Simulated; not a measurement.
# Co3ErNa2, r2SCAN +U with spin-orbit coupling: a self-consistent calculation at fixed positions

Program: an electronic-structure code (development build), plane waves with its own PAW datasets. The cell is a known structure type with other elements put in, at an estimated volume. It was generated, and needn't be a real material.

## Input

Lengths are in Å, energies in eV and positions fractional. Keys for the starting density, mixing and convergence are left out.

```yaml
crystal:
  lattice:
    - [5.643887, 0.0, 0.0]
    - [-2.821944, 4.887753, 0.0]
    - [0.0, 0.0, 3.419165]
  atoms:
    - { symbol: Co, position: [0.5, 0.0, 0.5], spin: 3, spin_axis: [1.0, 0.0, 0.0] }
    - { symbol: Co, position: [0.5, 0.5, 0.5], spin: 3, spin_axis: [1.0, 0.0, 0.0] }
    - { symbol: Co, position: [0.0, 0.5, 0.5], spin: 3, spin_axis: [1.0, 0.0, 0.0] }
    - { symbol: Er, position: [0.0, 0.0, 0.0], spin: 3, spin_axis: [1.0, 0.0, 0.0] }
    - { symbol: Na, position: [0.3333, 0.6667, 0.0] }
    - { symbol: Na, position: [0.6666, 0.3333, 0.0] }
kpoints:
  mp_grid: { grid: [4, 4, 5], shift: [0.0, 0.0, 0.0] }
magnetization:
  noncollinear: true
  spin_orbit: true
scf:
  occupations: { method: fermi_dirac }
hamiltonian:
  pseudopotentials: { kind: paw_fr }
  xc: r2scan
  hubbard:
    projectors: all-electron-ortho-atomic
    sites:
      - { species: Co, l: d, u_eff: 3.34 }
      - { species: Er, l: f, u_eff: 6.45 }
basis:
  ecutwfc: 500
```

## Result

- Free energy: -30435.3167 eV per cell, -5072.5528 eV per atom (its zero depends on the PAW datasets)
- Energy extrapolated to zero smearing: -30435.2787 eV per cell
- Valence electrons: 91
- k-points at the start of the run: 27
- Spin: spinor wavefunctions
- Total spin moment of the cell: about (8.9, 0.0, 0.0) μB

Electrons near each atom are the smooth valence density's integral over a sphere (radii in Å: Co 1.39, Er 1.40, Na 1.40). The spheres may overlap, only waves up to 11 Å⁻¹ are summed, and the values aren't ionic charges. The spin moments are the program's own, under a smooth weight round each atom that overlaps its neighbours', so an atom can show some of a neighbour's spin and they needn't add up to the total.

| Atom | Electrons | Spin moment (x, y, z), μB |
|---|---|---|
| Co 1 | 16.40 | 1.90, 0.00, 0.00 |
| Co 2 | 16.40 | 1.89, 0.00, 0.00 |
| Co 3 | 16.40 | 1.89, 0.00, 0.00 |
| Er 4 | 19.69 | 2.83, 0.00, 0.00 |
| Na 5 | 9.07 | 0.13, 0.00, 0.00 |
| Na 6 | 9.07 | 0.13, 0.00, 0.00 |

Eigenvalues of the Hubbard occupation matrices (spin and orbital together):

- Co 1 3d: 0.03 0.03 0.93 0.93 0.95 0.97 0.97 0.97 0.99 0.99
- Co 2 3d: 0.03 0.03 0.93 0.93 0.95 0.97 0.97 0.97 0.99 0.99
- Co 3 3d: 0.03 0.03 0.93 0.93 0.95 0.97 0.97 0.97 0.99 0.99
- Er 4 4f: 0.00 0.00 0.00 1.00 1.00 1.00 1.00 1.00 1.00 1.00 1.00 1.00 1.00 1.00

Long-wave Fourier components of the smooth valence density, as its integral over the cell times exp(-iG·r), in electrons:

| h k l | d, Å | Re | Im |
|---|---|---|---|
| 0 1 0 | 4.888 | -4.62 | 0.00 |
| 1 0 0 | 4.888 | -4.62 | 0.00 |
| 1 -1 0 | 4.888 | -4.62 | 0.00 |
| 0 0 1 | 3.419 | -10.9 | 0.00 |
| 1 1 0 | 2.822 | 14.3 | 0.00 |
| 1 -2 0 | 2.822 | 14.3 | 0.00 |
| 2 -1 0 | 2.822 | 14.3 | 0.01 |
| 0 1 1 | 2.802 | 19.3 | 0.00 |
| 0 1 -1 | 2.802 | 19.3 | 0.00 |
| 1 0 1 | 2.802 | 19.3 | 0.00 |
| 1 0 -1 | 2.802 | 19.3 | 0.00 |
| 1 -1 1 | 2.802 | 19.3 | 0.00 |
| 1 -1 -1 | 2.802 | 19.3 | 0.00 |
| 0 2 0 | 2.444 | 39.6 | 0.00 |

This state isn't known to be the ground state. An open f shell has many self-consistent states, and a run often ends in a higher one.
